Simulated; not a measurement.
# Co2O4, r2SCAN +U: a self-consistent calculation at fixed positions

Program: an electronic-structure code (development build), plane waves with its own PAW datasets. The cell is a known structure type with other elements put in, at an estimated volume. It was generated, and needn't be a real material.

## Input

Lengths are in Å, energies in eV and positions fractional. Keys for the starting density, mixing and convergence are left out.

```yaml
crystal:
  lattice:
    - [4.5301662, 0.0, 0.0]
    - [0.0, 4.5301662, 0.0]
    - [0.0, 0.0, 2.97791235]
  symmetry: { detect: false, time_reversal: true }
  atoms:
    - { symbol: Co, position: [0.0, 0.0, 0.0], spin: 5.0 }
    - { symbol: Co, position: [0.5, 0.5, 0.5], spin: 5.0 }
    - { symbol: O, position: [0.304, 0.304, 0.0] }
    - { symbol: O, position: [0.696, 0.696, 0.0] }
    - { symbol: O, position: [0.804, 0.196, 0.5] }
    - { symbol: O, position: [0.196, 0.804, 0.5] }
kpoints:
  mp_grid: { grid: [4, 4, 6], shift: [0.5, 0.5, 0.5] }
magnetization:
  spin_polarized: true
scf:
  occupations: { method: fermi_dirac }
hamiltonian:
  pseudopotentials: { kind: paw }
  xc: r2scan
  hubbard:
    projectors: all-electron-ortho-atomic
    sites: [{ species: Co, l: d, u_eff: 3.51 }]
basis:
  ecutwfc: 500
```

## Result

- Free energy: -12528.4953 eV per cell, -2088.0826 eV per atom (its zero depends on the PAW datasets)
- Energy extrapolated to zero smearing: -12528.4287 eV per cell
- Valence electrons: 58
- k-points at the start of the run: 48
- Spin: collinear
- Total spin moment of the cell: about 2.0 μB

Electrons near each atom are the smooth valence density's integral over a sphere (radii in Å: Co 1.39, O 0.95). The spheres may overlap, only waves up to 11 Å⁻¹ are summed, and the values aren't ionic charges. The spin moments are the program's own, from other spheres that don't overlap.

| Atom | Electrons | Spin moment, μB |
|---|---|---|
| Co 1 | 17.23 | 1.87 |
| Co 2 | 17.23 | 1.87 |
| O 3 | 5.58 | -0.47 |
| O 4 | 5.58 | -0.47 |
| O 5 | 5.58 | -0.47 |
| O 6 | 5.58 | -0.47 |

Long-wave Fourier components of the smooth valence density, as the integral over the cell of the density times exp(-iG·r), in electrons:

| h k l | d, Å | Re | Im |
|---|---|---|---|
| 1 1 0 | 3.203 | 27.3 | 0.00 |
| 1 -1 0 | 3.203 | 27.3 | 0.00 |
| 0 1 1 | 2.488 | 17.1 | 0.00 |
| 0 1 -1 | 2.488 | 17.1 | 0.00 |
| 1 0 1 | 2.488 | 17.1 | 0.00 |
| 1 0 -1 | 2.488 | 17.1 | 0.00 |
| 0 2 0 | 2.265 | 10.2 | 0.00 |
| 2 0 0 | 2.265 | 10.2 | 0.00 |
| 1 1 1 | 2.181 | -11.8 | 0.00 |
| 1 1 -1 | 2.181 | -11.8 | 0.00 |
| 1 -1 1 | 2.181 | 11.8 | 0.00 |
| 1 -1 -1 | 2.181 | 11.8 | 0.00 |
| 1 2 0 | 2.026 | 7.21 | 0.00 |
| 1 -2 0 | 2.026 | -7.21 | 0.00 |

This state isn't known to be the ground state.
